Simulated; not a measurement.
# Sr8Zn3SbN8, r2SCAN: a self-consistent calculation at fixed positions

Program: an electronic-structure code (development build), plane waves with its own PAW datasets. The cell is a crystal's, with a point defect. It was generated, and needn't be a real material.

## Input

Lengths are in Å, energies in eV and positions fractional. Keys for the starting density, mixing and convergence are left out.

```yaml
crystal:
  lattice:
    - [1.968311, 1.961201, 6.683708]
    - [7.971784, -0.054134, -0.013241]
    - [3.931759, 7.952988, -0.030806]
  atoms:
    - { symbol: Sr, position: [0.699775, 0.182038, 0.325296] }
    - { symbol: Sr, position: [0.700137, 0.647296, 0.327144] }
    - { symbol: Sr, position: [0.632756, 0.433131, 0.857727] }
    - { symbol: Sr, position: [0.678334, 0.877945, 0.85376] }
    - { symbol: Sr, position: [0.311364, 0.146417, 0.148307] }
    - { symbol: Sr, position: [0.313514, 0.6169, 0.156219] }
    - { symbol: Sr, position: [0.323946, 0.346071, 0.678054] }
    - { symbol: Sr, position: [0.322105, 0.829935, 0.679075] }
    - { symbol: Zn, position: [0.008303, 0.009766, 0.004085] }
    - { symbol: Zn, position: [0.028108, 0.503337, 0.97049] }
    - { symbol: Sb, position: [0.982803, 0.24507, 0.537778] }
    - { symbol: Zn, position: [0.009716, 0.71019, 0.50469] }
    - { symbol: "N", position: [0.291549, 0.47557, 0.917842] }
    - { symbol: "N", position: [0.303633, 0.977227, 0.920322] }
    - { symbol: "N", position: [0.286878, 0.227304, 0.43707] }
    - { symbol: "N", position: [0.34526, 0.726768, 0.412947] }
    - { symbol: "N", position: [0.741963, 0.303322, 0.559739] }
    - { symbol: "N", position: [0.733361, 0.806654, 0.56506] }
    - { symbol: "N", position: [0.730038, 0.034357, 0.090292] }
    - { symbol: "N", position: [0.719393, 0.565029, 0.078768] }
kpoints:
  mp_grid: { grid: [3, 3, 3], shift: [0.0, 0.5, 0.0] }
magnetization:
  spin_polarized: false
scf:
  occupations: { method: fermi_dirac }
  lower_state_search: "off"
hamiltonian:
  pseudopotentials: { kind: paw }
  xc: r2scan
basis:
  ecutwfc: 500
```

## Result

- Free energy: -48001.8727 eV per cell, -2400.0936 eV per atom (its zero depends on the PAW datasets)
- Energy extrapolated to zero smearing: -48001.7635 eV per cell
- Valence electrons: 171
- k-points at the start of the run: 14
- Spin: not polarised

Electrons near each atom are the smooth valence density's integral over a sphere (radii in Å: Sr 1.40, Zn 1.40, Sb 1.40, N 1.02). The spheres may overlap, only waves up to 11 Å⁻¹ are summed, and the values aren't ionic charges.

| Atom | Electrons |
|---|---|
| Sr 1 | 8.03 |
| Sr 2 | 8.14 |
| Sr 3 | 8.13 |
| Sr 4 | 8.12 |
| Sr 5 | 8.04 |
| Sr 6 | 8.04 |
| Sr 7 | 8.04 |
| Sr 8 | 8.04 |
| Zn 9 | 11.65 |
| Zn 10 | 11.76 |
| Sb 11 | 14.08 |
| Zn 12 | 11.35 |
| N 13 | 4.94 |
| N 14 | 4.69 |
| N 15 | 4.69 |
| N 16 | 4.58 |
| N 17 | 5.20 |
| N 18 | 4.65 |
| N 19 | 4.66 |
| N 20 | 4.69 |

Long-wave Fourier components of the smooth valence density, as its integral over the cell times exp(-iG·r), in electrons:

| h k l | d, Å | Re | Im |
|---|---|---|---|
| 0 0 1 | 7.660 | 2.14 | 4.14 |
| 0 1 0 | 7.107 | -6.84 | -1.13 |
| 1 0 0 | 6.693 | 9.03 | -1.26 |
| 0 1 1 | 6.604 | 2.05 | 1.50 |
| 1 0 1 | 5.930 | 0.51 | -2.92 |
| 1 1 1 | 5.898 | 0.73 | 1.60 |
| 1 1 0 | 5.230 | -0.34 | -2.54 |
| 1 -1 0 | 4.579 | 2.87 | 5.77 |
| 1 0 -1 | 4.459 | -9.34 | -6.95 |
| 0 1 -1 | 4.439 | 1.86 | 4.21 |
| 1 1 2 | 4.263 | -3.65 | -4.03 |
| 0 1 2 | 4.078 | -6.39 | -7.77 |
| 1 -1 -1 | 4.024 | 9.70 | -0.27 |
| 1 -1 1 | 3.843 | 4.19 | -0.37 |

This state isn't known to be the ground state.
